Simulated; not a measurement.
# CuBr2, a composed functional: a self-consistent calculation at fixed positions

Program: an electronic-structure code (development build), plane waves with its own PAW datasets. The cell is a known structure type with other elements put in, at an estimated volume. It was generated, and needn't be a real material.

## Input

Lengths are in Å, energies in eV and positions fractional. Keys for the starting density, mixing and convergence are left out.

```yaml
crystal:
  lattice:
    - [0.0, 3.488263, 0.0]
    - [3.649382, -1.744132, 0.0]
    - [0.194685, 1.744132, -6.104973]
  atoms:
    - { symbol: Cu, position: [0.0, 0.0, 0.0] }
    - { symbol: Br, position: [0.5048, 0.7802, 0.7706] }
    - { symbol: Br, position: [0.4952, 0.2198, 0.2294] }
kpoints:
  mp_grid: { grid: [6, 5, 3], shift: [0.5, 0.0, 0.0] }
magnetization:
  spin_polarized: false
scf:
  occupations: { method: fermi_dirac }
  lower_state_search: "off"
hamiltonian:
  pseudopotentials: { kind: paw }
  xc:
    exchange: { pbe: { weight: 1.0, kappa: 0.69, mu: 0.2741 } }
    correlation: pbe
basis:
  ecutwfc: 420
```

## Result

- Free energy: -12263.3739 eV per cell, -4087.7913 eV per atom (its zero depends on the PAW datasets)
- Energy extrapolated to zero smearing: -12263.3357 eV per cell
- Valence electrons: 33
- k-points at the start of the run: 45
- Spin: not polarised

Electrons near each atom are the smooth valence density's integral over a sphere (radii in Å: Cu 1.40, Br 1.40). The spheres may overlap, only waves up to 11 Å⁻¹ are summed, and the values aren't ionic charges.

| Atom | Electrons |
|---|---|
| Cu 1 | 18.54 |
| Br 2 | 6.09 |
| Br 3 | 6.09 |

Long-wave Fourier components of the smooth valence density, as its integral over the cell times exp(-iG·r), in electrons:

| h k l | d, Å | Re | Im |
|---|---|---|---|
| 0 0 1 | 6.105 | 19.0 | 0.00 |
| 0 1 0 | 3.647 | 17.1 | 0.00 |
| 0 1 1 | 3.176 | 8.94 | 0.00 |
| 0 1 -1 | 3.088 | 20.5 | 0.00 |
| 1 0 1 | 3.058 | 13.7 | 0.00 |
| 1 -1 0 | 3.058 | 13.7 | 0.00 |
| 0 0 2 | 3.053 | 9.02 | 0.00 |
| 1 0 0 | 3.037 | 8.74 | 0.00 |
| 1 -1 1 | 3.037 | 8.74 | 0.00 |
| 1 -1 -1 | 2.506 | 16.9 | 0.00 |
| 1 0 2 | 2.506 | 16.9 | 0.00 |
| 1 0 -1 | 2.473 | 12.8 | 0.00 |
| 1 -1 2 | 2.473 | 12.8 | 0.00 |
| 0 1 2 | 2.378 | 11.3 | 0.00 |

This state isn't known to be the ground state.
